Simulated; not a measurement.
# Si6Sc3Bi4, a composed functional: a self-consistent calculation at fixed positions

Program: an electronic-structure code (development build), plane waves with its own PAW datasets. The cell is a known structure type with other elements put in, then strained and with its atoms displaced. It was generated, and needn't be a real material.

## Input

Lengths are in Å, energies in eV and positions fractional. Keys for the starting density, mixing and convergence are left out.

```yaml
crystal:
  lattice:
    - [-0.038449, 4.192673, -0.127937]
    - [4.203383, -0.038449, 0.004295]
    - [2.066253, 2.560094, -15.377178]
  atoms:
    - { symbol: Si, position: [0.861629, 0.853821, 0.29288] }
    - { symbol: Si, position: [0.155081, 0.136413, 0.708712] }
    - { symbol: Sc, position: [0.010694, 0.996578, 0.994941] }
    - { symbol: Si, position: [0.718229, 0.263977, 0.505625] }
    - { symbol: Si, position: [0.251361, 0.748955, 0.507617] }
    - { symbol: Si, position: [0.449373, 0.451527, 0.082364] }
    - { symbol: Si, position: [0.533405, 0.550973, 0.919768] }
    - { symbol: Bi, position: [0.585593, 0.093359, 0.821247] }
    - { symbol: Bi, position: [0.101212, 0.594307, 0.828887] }
    - { symbol: Bi, position: [0.410272, 0.911597, 0.171774] }
    - { symbol: Bi, position: [0.918649, 0.380863, 0.193587] }
    - { symbol: Sc, position: [0.313897, 0.318925, 0.353414] }
    - { symbol: Sc, position: [0.684273, 0.673282, 0.648111] }
kpoints:
  mp_grid: { grid: [5, 4, 2], shift: [0.0, 0.0, 0.5] }
magnetization:
  spin_polarized: false
scf:
  occupations: { method: fermi_dirac }
  lower_state_search: "off"
hamiltonian:
  pseudopotentials: { kind: paw }
  xc: { exchange: r2scan, correlation: pbe }
basis:
  ecutwfc: 500
```

## Result

- Free energy: -59880.9971 eV per cell, -4606.2305 eV per atom (its zero depends on the PAW datasets)
- Energy extrapolated to zero smearing: -59880.8765 eV per cell
- Valence electrons: 117
- k-points at the start of the run: 20
- Spin: not polarised

Electrons near each atom are the smooth valence density's integral over a sphere (radii in Å: Si 1.40, Sc 1.40, Bi 1.40). The spheres may overlap, only waves up to 11 Å⁻¹ are summed, and the values aren't ionic charges.

| Atom | Electrons |
|---|---|
| Si 1 | 3.47 |
| Si 2 | 3.34 |
| Sc 3 | 9.37 |
| Si 4 | 2.91 |
| Si 5 | 2.92 |
| Si 6 | 3.72 |
| Si 7 | 3.82 |
| Bi 8 | 13.23 |
| Bi 9 | 13.26 |
| Bi 10 | 13.24 |
| Bi 11 | 13.25 |
| Sc 12 | 9.30 |
| Sc 13 | 9.34 |

Long-wave Fourier components of the smooth valence density, as its integral over the cell times exp(-iG·r), in electrons:

| h k l | d, Å | Re | Im |
|---|---|---|---|
| 0 0 1 | 15.293 | 20.0 | 0.13 |
| 0 0 2 | 7.647 | -24.4 | 1.92 |
| 0 0 3 | 5.098 | -21.0 | 4.39 |
| 1 0 1 | 4.182 | -1.40 | -3.59 |
| 0 1 0 | 4.164 | 0.61 | -1.37 |
| 0 1 1 | 4.163 | -1.32 | 0.33 |
| 1 0 0 | 4.113 | -0.53 | -2.28 |
| 1 0 2 | 3.959 | 14.6 | 0.72 |
| 0 1 -1 | 3.887 | 19.2 | 1.00 |
| 0 1 2 | 3.884 | 15.5 | 0.83 |
| 0 0 4 | 3.823 | -10.0 | 0.80 |
| 1 0 -1 | 3.791 | 14.7 | -0.62 |
| 1 0 3 | 3.559 | -3.86 | 6.40 |
| 0 1 -2 | 3.466 | -4.24 | 4.17 |

This state isn't known to be the ground state.
